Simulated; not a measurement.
# Cr4S6, LDA +U: a self-consistent calculation at fixed positions

Program: an electronic-structure code (development build), plane waves with its own PAW datasets. The cell is strained, with displaced atoms. It was generated, and needn't be a real material.

## Input

Lengths are in Å, energies in eV and positions fractional. Keys for the starting density, mixing and convergence are left out.

```yaml
crystal:
  lattice:
    - [3.041435, -5.177048, -0.00968]
    - [-3.066456, 1.721712, 5.79022]
    - [-3.081776, -5.200339, 0.002665]
  atoms:
    - { symbol: Cr, position: [0.886322, 0.462494, 0.5959], spin: 3.0 }
    - { symbol: Cr, position: [0.931697, 0.936498, 0.031567], spin: -3.0 }
    - { symbol: Cr, position: [0.637411, 0.991318, 0.709604], spin: 3.0 }
    - { symbol: Cr, position: [0.287273, 0.97666, 0.359949], spin: -3.0 }
    - { symbol: S, position: [0.832893, 0.766916, 0.401976] }
    - { symbol: S, position: [0.171257, 0.771077, 0.771824] }
    - { symbol: S, position: [0.445298, 0.720917, 0.119818] }
    - { symbol: S, position: [0.235655, 0.309408, 0.54596] }
    - { symbol: S, position: [0.799158, 0.288133, 0.240094] }
    - { symbol: S, position: [0.489555, 0.240837, 0.973623] }
kpoints:
  mp_grid: { grid: [4, 3, 4], shift: [0.5, 0.0, 0.0] }
magnetization:
  spin_polarized: true
scf:
  occupations: { method: cold, width: 0.1822 }
hamiltonian:
  pseudopotentials: { kind: paw }
  xc: lda
  hubbard:
    projectors: all-electron-ortho-atomic
    sites:
      - { species: Cr, l: d, u_eff: 6.78 }
      - { species: S, l: p, u_eff: 0.0 }
    v: [{ species: [Cr, S], l: [d, p], v: 0.32, r_cut: 2.568 }]
basis:
  ecutwfc: 420
```

## Result

- Free energy: -18497.0985 eV per cell, -1849.7098 eV per atom (its zero depends on the PAW datasets)
- Energy extrapolated to zero smearing: -18497.1026 eV per cell
- Valence electrons: 92
- k-points at the start of the run: 24
- Spin: collinear
- Total spin moment of the cell: about -12.0 μB

Electrons near each atom are the smooth valence density's integral over a sphere (radii in Å: Cr 1.40, S 1.32). The spheres may overlap, only waves up to 11 Å⁻¹ are summed, and the values aren't ionic charges. The spin moments are the program's own, from other spheres that don't overlap.

| Atom | Electrons | Spin moment, μB |
|---|---|---|
| Cr 1 | 13.31 | -3.31 |
| Cr 2 | 13.38 | -3.17 |
| Cr 3 | 13.19 | -3.45 |
| Cr 4 | 13.42 | -3.20 |
| S 5 | 5.47 | 0.34 |
| S 6 | 5.42 | 0.38 |
| S 7 | 5.28 | 0.47 |
| S 8 | 5.08 | 0.65 |
| S 9 | 5.09 | 0.64 |
| S 10 | 5.45 | 0.38 |

Long-wave Fourier components of the smooth valence density, as the integral over the cell of the density times exp(-iG·r), in electrons:

| h k l | d, Å | Re | Im |
|---|---|---|---|
| 0 1 0 | 5.783 | 21.4 | 4.64 |
| 0 0 1 | 5.057 | -8.01 | 3.06 |
| 1 -1 0 | 5.036 | -10.9 | -8.84 |
| 1 0 1 | 4.969 | -12.7 | 2.23 |
| 0 1 1 | 4.523 | 12.1 | 0.21 |
| 1 0 0 | 4.487 | 6.50 | 7.84 |
| 1 -1 1 | 4.455 | 6.88 | -4.00 |
| 1 -2 0 | 3.352 | 9.60 | -3.56 |
| 0 1 -1 | 3.350 | 6.84 | 8.66 |
| 1 1 1 | 3.325 | 6.95 | 6.41 |
| 1 -1 -1 | 3.062 | 23.3 | 16.0 |
| 1 0 2 | 3.022 | 28.4 | -6.73 |
| 2 -1 1 | 3.002 | 28.6 | 9.11 |
| 0 2 1 | 2.905 | -9.46 | 5.61 |

This state isn't known to be the ground state.
